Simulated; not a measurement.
# Ba3In2Br2O5, PBE: a self-consistent calculation at fixed positions

Program: an electronic-structure code (development build), plane waves with its own PAW datasets. The cell is strained, with displaced atoms. It was generated, and needn't be a real material.

## Input

Lengths are in Å, energies in eV and positions fractional. Keys for the starting density, mixing and convergence are left out.

```yaml
crystal:
  lattice:
    - [0.060724, 4.311205, -0.054604]
    - [4.340528, 0.060724, -0.04788]
    - [2.346108, 2.351877, -13.009115]
  atoms:
    - { symbol: Ba, position: [0.500208, 0.493998, 0.002022] }
    - { symbol: Ba, position: [0.349771, 0.342814, 0.306848] }
    - { symbol: Ba, position: [0.647099, 0.659445, 0.690151] }
    - { symbol: In, position: [0.089931, 0.07836, 0.84417] }
    - { symbol: In, position: [0.917734, 0.907779, 0.155325] }
    - { symbol: Br, position: [0.21096, 0.211197, 0.590437] }
    - { symbol: Br, position: [0.810491, 0.792227, 0.409077] }
    - { symbol: O, position: [0.592012, 0.090647, 0.818325] }
    - { symbol: O, position: [0.093996, 0.596021, 0.81923] }
    - { symbol: O, position: [0.416972, 0.904391, 0.175565] }
    - { symbol: O, position: [0.898329, 0.410297, 0.18268] }
    - { symbol: O, position: [0.00291, 0.017315, 0.997802] }
kpoints:
  mp_grid: { grid: [4, 4, 2], shift: [0.5, 0.5, 0.0] }
magnetization:
  spin_polarized: false
scf:
  occupations: { method: fermi_dirac }
  lower_state_search: "off"
hamiltonian:
  pseudopotentials: { kind: paw }
  xc: pbe
basis:
  ecutwfc: 420
```

## Result

- Free energy: -37460.6239 eV per cell, -3121.7187 eV per atom (its zero depends on the PAW datasets)
- Energy extrapolated to zero smearing: -37460.6239 eV per cell
- Valence electrons: 100
- k-points at the start of the run: 16
- Spin: not polarised

Electrons near each atom are the smooth valence density's integral over a sphere (radii in Å: Ba 1.40, In 1.40, Br 1.40, O 0.95). The spheres may overlap, only waves up to 11 Å⁻¹ are summed, and the values aren't ionic charges.

| Atom | Electrons |
|---|---|
| Ba 1 | 7.31 |
| Ba 2 | 7.40 |
| Ba 3 | 7.40 |
| In 4 | 11.68 |
| In 5 | 11.65 |
| Br 6 | 6.12 |
| Br 7 | 6.12 |
| O 8 | 5.63 |
| O 9 | 5.62 |
| O 10 | 5.63 |
| O 11 | 5.63 |
| O 12 | 5.71 |

Long-wave Fourier components of the smooth valence density, as its integral over the cell times exp(-iG·r), in electrons:

| h k l | d, Å | Re | Im |
|---|---|---|---|
| 0 0 1 | 12.952 | 21.4 | 0.00 |
| 0 0 2 | 6.476 | -16.2 | -0.43 |
| 0 0 3 | 4.317 | -17.1 | -0.21 |
| 0 1 1 | 4.294 | 13.3 | 0.64 |
| 1 0 1 | 4.268 | 13.5 | -0.36 |
| 0 1 0 | 4.264 | 12.2 | 0.24 |
| 1 0 0 | 4.233 | 11.8 | -0.27 |
| 0 1 2 | 3.911 | 6.60 | -0.30 |
| 1 0 2 | 3.895 | 7.01 | 0.82 |
| 0 1 -1 | 3.843 | 5.09 | -0.95 |
| 1 0 -1 | 3.818 | 3.53 | 0.10 |
| 0 1 3 | 3.362 | -4.92 | -2.00 |
| 1 0 3 | 3.354 | -5.61 | 0.25 |
| 0 1 -2 | 3.291 | -6.45 | -1.37 |

This state isn't known to be the ground state.
